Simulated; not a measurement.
# Se8Al4Li4, r2SCAN: a self-consistent calculation at fixed positions

Program: an electronic-structure code (development build), plane waves with its own PAW datasets. The cell is disordered. It was generated, and needn't be a real material.

## Input

Lengths are in Å, energies in eV and positions fractional. Keys for the starting density, mixing and convergence are left out.

```yaml
crystal:
  lattice:
    - [7.097622, -0.42912, -0.472302]
    - [0.402363, 6.701764, -0.641212]
    - [-0.968467, -0.539302, 8.013073]
  atoms:
    - { symbol: Se, position: [0.071255, 0.570077, 0.225215] }
    - { symbol: Se, position: [0.553279, 0.294206, 0.740098] }
    - { symbol: Se, position: [0.831799, 0.908094, 0.248573] }
    - { symbol: Se, position: [0.585688, 0.998042, 0.950262] }
    - { symbol: Se, position: [0.207916, 0.943998, 0.179642] }
    - { symbol: Se, position: [0.214629, 0.493862, 0.804004] }
    - { symbol: Se, position: [0.982814, 0.184184, 0.878288] }
    - { symbol: Se, position: [0.534458, 0.004737, 0.439227] }
    - { symbol: Al, position: [0.578475, 0.607991, 0.029748] }
    - { symbol: Al, position: [0.889659, 0.863491, 0.593871] }
    - { symbol: Al, position: [0.760037, 0.312412, 0.218124] }
    - { symbol: Al, position: [0.616147, 0.535208, 0.497838] }
    - { symbol: Li, position: [0.129203, 0.166347, 0.503529] }
    - { symbol: Li, position: [0.348282, 0.302834, 0.10186] }
    - { symbol: Li, position: [0.91191, 0.736808, 0.916674] }
    - { symbol: Li, position: [0.276677, 0.752941, 0.562294] }
kpoints:
  mp_grid: { grid: [3, 3, 3], shift: [0.0, 0.0, 0.0] }
magnetization:
  spin_polarized: false
scf:
  occupations: { method: gaussian, width: 0.0123 }
  lower_state_search: "off"
hamiltonian:
  pseudopotentials: { kind: paw }
  xc: r2scan
basis:
  ecutwfc: 500
```

## Result

- Free energy: -46807.6696 eV per cell, -2925.4794 eV per atom (its zero depends on the PAW datasets)
- Energy extrapolated to zero smearing: -46807.6692 eV per cell
- Valence electrons: 152
- k-points at the start of the run: 14
- Spin: not polarised

Electrons near each atom are the smooth valence density's integral over a sphere (radii in Å: Se 1.40, Al 1.40, Li 1.40). The spheres may overlap, only waves up to 11 Å⁻¹ are summed, and the values aren't ionic charges.

| Atom | Electrons |
|---|---|
| Se 1 | 14.88 |
| Se 2 | 14.78 |
| Se 3 | 14.87 |
| Se 4 | 14.86 |
| Se 5 | 14.81 |
| Se 6 | 14.84 |
| Se 7 | 14.75 |
| Se 8 | 14.84 |
| Al 9 | 1.70 |
| Al 10 | 1.74 |
| Al 11 | 1.70 |
| Al 12 | 1.65 |
| Li 13 | 2.35 |
| Li 14 | 2.48 |
| Li 15 | 2.46 |
| Li 16 | 2.38 |

Long-wave Fourier components of the smooth valence density, as the integral over the cell of the density times exp(-iG·r), in electrons:

| h k l | d, Å | Re | Im |
|---|---|---|---|
| 0 0 1 | 7.841 | 22.0 | -5.50 |
| 1 0 0 | 7.006 | 1.73 | -4.26 |
| 0 1 0 | 6.647 | 26.4 | -7.11 |
| 1 0 -1 | 5.774 | 14.4 | 15.4 |
| 0 1 -1 | 5.555 | -34.1 | 17.5 |
| 1 -1 0 | 4.884 | -20.9 | 12.2 |
| 1 0 1 | 4.807 | 14.8 | -22.6 |
| 1 1 0 | 4.763 | -13.7 | 34.8 |
| 0 1 1 | 4.694 | 35.1 | -27.7 |
| 1 1 -1 | 4.602 | 6.15 | -12.4 |
| 1 -1 -1 | 4.151 | 16.5 | 7.18 |
| 1 -1 1 | 4.140 | -12.0 | 14.0 |
| 0 0 2 | 3.921 | -28.3 | 17.8 |
| 1 0 -2 | 3.723 | -13.2 | 14.6 |

This state isn't known to be the ground state.
